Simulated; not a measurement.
# Ge2Yb3Ag3, PBE: a self-consistent calculation at fixed positions

Program: an electronic-structure code (development build), plane waves with its own PAW datasets. The cell is a crystal's, with a point defect. It was generated, and needn't be a real material.

## Input

Lengths are in Å, energies in eV and positions fractional. Keys for the starting density, mixing and convergence are left out.

```yaml
crystal:
  lattice:
    - [7.173983, 0.011114, -0.06169]
    - [-3.577366, 6.203435, 0.03416]
    - [-0.036203, 0.002246, 4.189568]
  atoms:
    - { symbol: Ge, position: [0.053272, 0.062227, 0.12286] }
    - { symbol: Yb, position: [0.557425, 0.999927, 0.959703] }
    - { symbol: Yb, position: [0.430077, 0.462144, 0.018009] }
    - { symbol: Yb, position: [0.987215, 0.576914, 0.997794] }
    - { symbol: Ge, position: [0.379844, 0.681782, 0.530194] }
    - { symbol: Ag, position: [0.264346, 0.013934, 0.570207] }
    - { symbol: Ag, position: [0.741292, 0.69924, 0.425213] }
    - { symbol: Ag, position: [0.995813, 0.256712, 0.452582] }
kpoints:
  mp_grid: { grid: [3, 3, 4], shift: [0.5, 0.5, 0.5] }
magnetization:
  spin_polarized: false
scf:
  occupations: { method: fermi_dirac }
  lower_state_search: "off"
hamiltonian:
  pseudopotentials: { kind: paw }
  xc: pbe
basis:
  ecutwfc: 420
```

## Result

- Free energy: -72746.9224 eV per cell, -9093.3653 eV per atom (its zero depends on the PAW datasets)
- Energy extrapolated to zero smearing: -72746.7500 eV per cell
- Valence electrons: 157
- k-points at the start of the run: 18
- Spin: not polarised

Electrons near each atom are the smooth valence density's integral over a sphere (radii in Å: Ge 1.40, Yb 1.40, Ag 1.40). The spheres may overlap, only waves up to 11 Å⁻¹ are summed, and the values aren't ionic charges.

| Atom | Electrons |
|---|---|
| Ge 1 | 13.27 |
| Yb 2 | 22.08 |
| Yb 3 | 22.19 |
| Yb 4 | 21.99 |
| Ge 5 | 13.17 |
| Ag 6 | 18.15 |
| Ag 7 | 18.17 |
| Ag 8 | 18.28 |

Long-wave Fourier components of the smooth valence density, as its integral over the cell times exp(-iG·r), in electrons:

| h k l | d, Å | Re | Im |
|---|---|---|---|
| 1 0 0 | 6.220 | -0.87 | -12.2 |
| 0 1 0 | 6.209 | -1.09 | 9.35 |
| 1 -1 0 | 6.203 | 6.67 | 8.67 |
| 0 0 1 | 4.189 | 12.0 | -7.73 |
| 1 1 0 | 3.590 | -17.4 | -19.7 |
| 2 -1 0 | 3.587 | -8.08 | -12.3 |
| 1 -2 0 | 3.580 | -26.3 | -1.27 |
| 1 0 -1 | 3.498 | -20.1 | 19.1 |
| 1 -1 -1 | 3.497 | -19.8 | 13.6 |
| 0 1 1 | 3.474 | -15.3 | 1.31 |
| 0 1 -1 | 3.471 | -9.67 | -12.1 |
| 1 0 1 | 3.452 | -2.26 | -10.5 |
| 1 -1 1 | 3.447 | -8.02 | -26.5 |
| 2 0 0 | 3.110 | 35.5 | 10.0 |

This state isn't known to be the ground state.
